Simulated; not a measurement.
# O5TeBe, BLYP: a self-consistent calculation at fixed positions

Program: an electronic-structure code (development build), plane waves with its own PAW datasets. The system is an isolated atom, molecule or cluster in a periodic box.

## Input

Lengths are in Å, energies in eV and positions fractional. Keys for the starting density, mixing and convergence are left out.

```yaml
crystal:
  lattice:
    - [9.592845, 0.0, 0.0]
    - [0.0, 10.710433, 0.0]
    - [0.0, 0.0, 11.683722]
  atoms:
    - { symbol: O, position: [0.623700154, 0.463296785, 0.478883957] }
    - { symbol: Te, position: [0.443066739, 0.497251316, 0.437334776] }
    - { symbol: O, position: [0.376299846, 0.421188999, 0.574976719] }
    - { symbol: O, position: [0.505857375, 0.583340539, 0.308958578] }
    - { symbol: O, position: [0.453484129, 0.662965452, 0.528047502] }
    - { symbol: O, position: [0.424103455, 0.337034548, 0.356319952] }
    - { symbol: Be, position: [0.421538875, 0.43630375, 0.691041422] }
kpoints:
  mp_grid: { grid: [1, 1, 1], shift: [0.0, 0.0, 0.0] }
magnetization:
  spin_polarized: false
scf:
  occupations: { method: gaussian, width: 0.0162 }
  lower_state_search: "off"
hamiltonian:
  pseudopotentials: { kind: paw }
  xc: blyp
basis:
  ecutwfc: 420
```

## Result

- Free energy: -9921.7494 eV per cell, -1417.3928 eV per atom (its zero depends on the PAW datasets)
- Energy extrapolated to zero smearing: -9921.7405 eV per cell
- Valence electrons: 48
- k-points at the start of the run: 1
- Spin: not polarised

Electrons near each atom are the smooth valence density's integral over a sphere (radii in Å: O 0.95, Te 1.40, Be 1.31). The spheres may overlap, only waves up to 11 Å⁻¹ are summed, and the values aren't ionic charges.

| Atom | Electrons |
|---|---|
| O 1 | 5.54 |
| Te 2 | 15.06 |
| O 3 | 5.81 |
| O 4 | 5.49 |
| O 5 | 5.35 |
| O 6 | 5.41 |
| Be 7 | 2.55 |

Long-wave Fourier components of the smooth valence density, as its integral over the cell times exp(-iG·r), in electrons:

| h k l | d, Å | Re | Im |
|---|---|---|---|
| 0 0 1 | 11.684 | -37.6 | -11.9 |
| 0 1 0 | 10.710 | -38.5 | -1.98 |
| 1 0 0 | 9.593 | -40.3 | -9.86 |
| 0 1 1 | 7.895 | 29.8 | 10.8 |
| 0 1 -1 | 7.895 | 31.2 | -8.03 |
| 1 0 1 | 7.414 | 30.7 | 18.9 |
| 1 0 -1 | 7.414 | 31.7 | -3.83 |
| 1 1 0 | 7.146 | 29.8 | 7.15 |
| 1 -1 0 | 7.146 | 34.4 | 6.68 |
| 1 1 1 | 6.096 | -23.5 | -13.5 |
| 1 1 -1 | 6.096 | -24.6 | 2.75 |
| 1 -1 1 | 6.096 | -26.8 | -15.3 |
| 1 -1 -1 | 6.096 | -25.5 | 4.84 |
| 0 0 2 | 5.842 | 17.3 | 12.4 |

This state isn't known to be the ground state.
